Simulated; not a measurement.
# B6Si, r2SCAN: a self-consistent calculation at fixed positions

Program: an electronic-structure code (development build), plane waves with its own PAW datasets. The cell is strained, with displaced atoms. It was generated, and needn't be a real material.

## Input

Lengths are in Å, energies in eV and positions fractional. Keys for the starting density, mixing and convergence are left out.

```yaml
crystal:
  lattice:
    - [4.021016, -0.017367, 0.154497]
    - [-0.017367, 4.231466, 0.066054]
    - [0.154497, 0.066054, 4.248164]
  atoms:
    - { symbol: B, position: [0.21518, 0.492145, 0.479752] }
    - { symbol: B, position: [0.497143, 0.239089, 0.503554] }
    - { symbol: B, position: [0.749917, 0.497569, 0.501812] }
    - { symbol: B, position: [0.49294, 0.788591, 0.494415] }
    - { symbol: B, position: [0.457864, 0.508184, 0.195087] }
    - { symbol: B, position: [0.50241, 0.50049, 0.772201] }
    - { symbol: Si, position: [0.982003, 0.96453, 0.006965] }
kpoints:
  mp_grid: { grid: [5, 4, 4], shift: [0.0, 0.0, 0.0] }
magnetization:
  spin_polarized: false
scf:
  occupations: { method: tetrahedron }
  lower_state_search: "off"
hamiltonian:
  pseudopotentials: { kind: paw }
  xc: r2scan
basis:
  ecutwfc: 500
```

## Result

- Free energy: -1571.7576 eV per cell, -224.5368 eV per atom (its zero depends on the PAW datasets)
- Valence electrons: 22
- k-points at the start of the run: 42
- Spin: not polarised

Electrons near each atom are the smooth valence density's integral over a sphere (radii in Å: B 1.15, Si 1.40). The spheres may overlap, only waves up to 11 Å⁻¹ are summed, and the values aren't ionic charges.

| Atom | Electrons |
|---|---|
| B 1 | 3.90 |
| B 2 | 3.93 |
| B 3 | 4.08 |
| B 4 | 3.56 |
| B 5 | 3.60 |
| B 6 | 3.89 |
| Si 7 | 2.41 |

Long-wave Fourier components of the smooth valence density, as its integral over the cell times exp(-iG·r), in electrons:

| h k l | d, Å | Re | Im |
|---|---|---|---|
| 0 0 1 | 4.237 | -5.57 | -0.23 |
| 0 1 0 | 4.230 | -5.92 | 0.29 |
| 1 0 0 | 4.013 | -5.72 | -0.36 |
| 0 1 1 | 3.042 | 2.90 | 0.43 |
| 1 0 1 | 3.029 | 2.29 | -0.21 |
| 0 1 -1 | 2.947 | 2.45 | 0.33 |
| 1 -1 0 | 2.926 | 2.78 | 0.23 |
| 1 1 0 | 2.896 | 2.70 | 0.49 |
| 1 0 -1 | 2.810 | 2.88 | 0.16 |
| 1 1 1 | 2.480 | 1.75 | 0.33 |
| 1 -1 1 | 2.445 | 1.85 | 0.35 |
| 1 -1 -1 | 2.372 | 0.61 | 0.04 |
| 1 1 -1 | 2.311 | 0.66 | -0.02 |
| 0 0 2 | 2.119 | 1.66 | -0.10 |

This state isn't known to be the ground state.
